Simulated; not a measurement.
# CrO3Bi, PBE +U: a self-consistent calculation at fixed positions

Program: an electronic-structure code (development build), plane waves with its own PAW datasets. The cell is a known structure type with other elements put in, at an estimated volume. It was generated, and needn't be a real material.

## Input

Lengths are in Å, energies in eV and positions fractional. Keys for the starting density, mixing and convergence are left out.

```yaml
crystal:
  lattice:
    - [4.05608388, 0.0, 0.0]
    - [0.0, 4.05608388, 0.0]
    - [0.0, 0.0, 4.05608388]
  atoms:
    - { symbol: Cr, position: [0.0, 0.0, 0.0], spin: 3.0 }
    - { symbol: O, position: [0.5, 0.0, 0.0] }
    - { symbol: O, position: [0.0, 0.5, 0.0] }
    - { symbol: O, position: [0.0, 0.0, 0.5] }
    - { symbol: Bi, position: [0.5, 0.5, 0.5] }
kpoints:
  mp_grid: { grid: [5, 5, 5], shift: [0.0, 0.0, 0.0] }
magnetization:
  spin_polarized: true
scf:
  occupations: { method: fermi_dirac }
hamiltonian:
  pseudopotentials: { kind: paw }
  xc: pbe
  hubbard:
    projectors: all-electron-ortho-atomic
    sites: [{ species: Cr, l: d, u_eff: 4.82 }]
basis:
  ecutwfc: 420
```

## Result

- Free energy: -17473.0367 eV per cell, -3494.6073 eV per atom (its zero depends on the PAW datasets)
- Energy extrapolated to zero smearing: -17473.0364 eV per cell
- Valence electrons: 47
- k-points at the start of the run: 10
- Spin: collinear
- Total spin moment of the cell: about 3.0 μB

Electrons near each atom are the smooth valence density's integral over a sphere (radii in Å: Cr 1.40, O 0.95, Bi 1.40). The spheres may overlap, only waves up to 11 Å⁻¹ are summed, and the values aren't ionic charges. The spin moments are the program's own, from other spheres that don't overlap.

| Atom | Electrons | Spin moment, μB |
|---|---|---|
| Cr 1 | 13.69 | 2.50 |
| O 2 | 5.61 | -0.03 |
| O 3 | 5.61 | -0.03 |
| O 4 | 5.61 | -0.03 |
| Bi 5 | 12.30 | 0.03 |

Eigenvalues of the Hubbard occupation matrices (spin up; spin down):

- Cr 1 3d: 0.30 0.30 0.99 0.99 0.99; 0.08 0.08 0.08 0.22 0.22

Long-wave Fourier components of the smooth valence density, as the integral over the cell of the density times exp(-iG·r), in electrons:

| h k l | d, Å | Re | Im |
|---|---|---|---|
| 0 0 1 | 4.056 | 6.00 | 0.00 |
| 0 1 0 | 4.056 | 6.00 | 0.00 |
| 1 0 0 | 4.056 | 6.00 | 0.00 |
| 0 1 1 | 2.868 | 12.0 | 0.00 |
| 0 1 -1 | 2.868 | 12.0 | 0.00 |
| 1 0 1 | 2.868 | 12.0 | 0.00 |
| 1 0 -1 | 2.868 | 12.0 | 0.00 |
| 1 1 0 | 2.868 | 12.0 | 0.00 |
| 1 -1 0 | 2.868 | 12.0 | 0.00 |
| 1 1 1 | 2.342 | -9.01 | 0.00 |
| 1 1 -1 | 2.342 | -9.01 | 0.00 |
| 1 -1 1 | 2.342 | -9.01 | 0.00 |
| 1 -1 -1 | 2.342 | -9.01 | 0.00 |
| 0 0 2 | 2.028 | 20.4 | 0.00 |

This state isn't known to be the ground state.
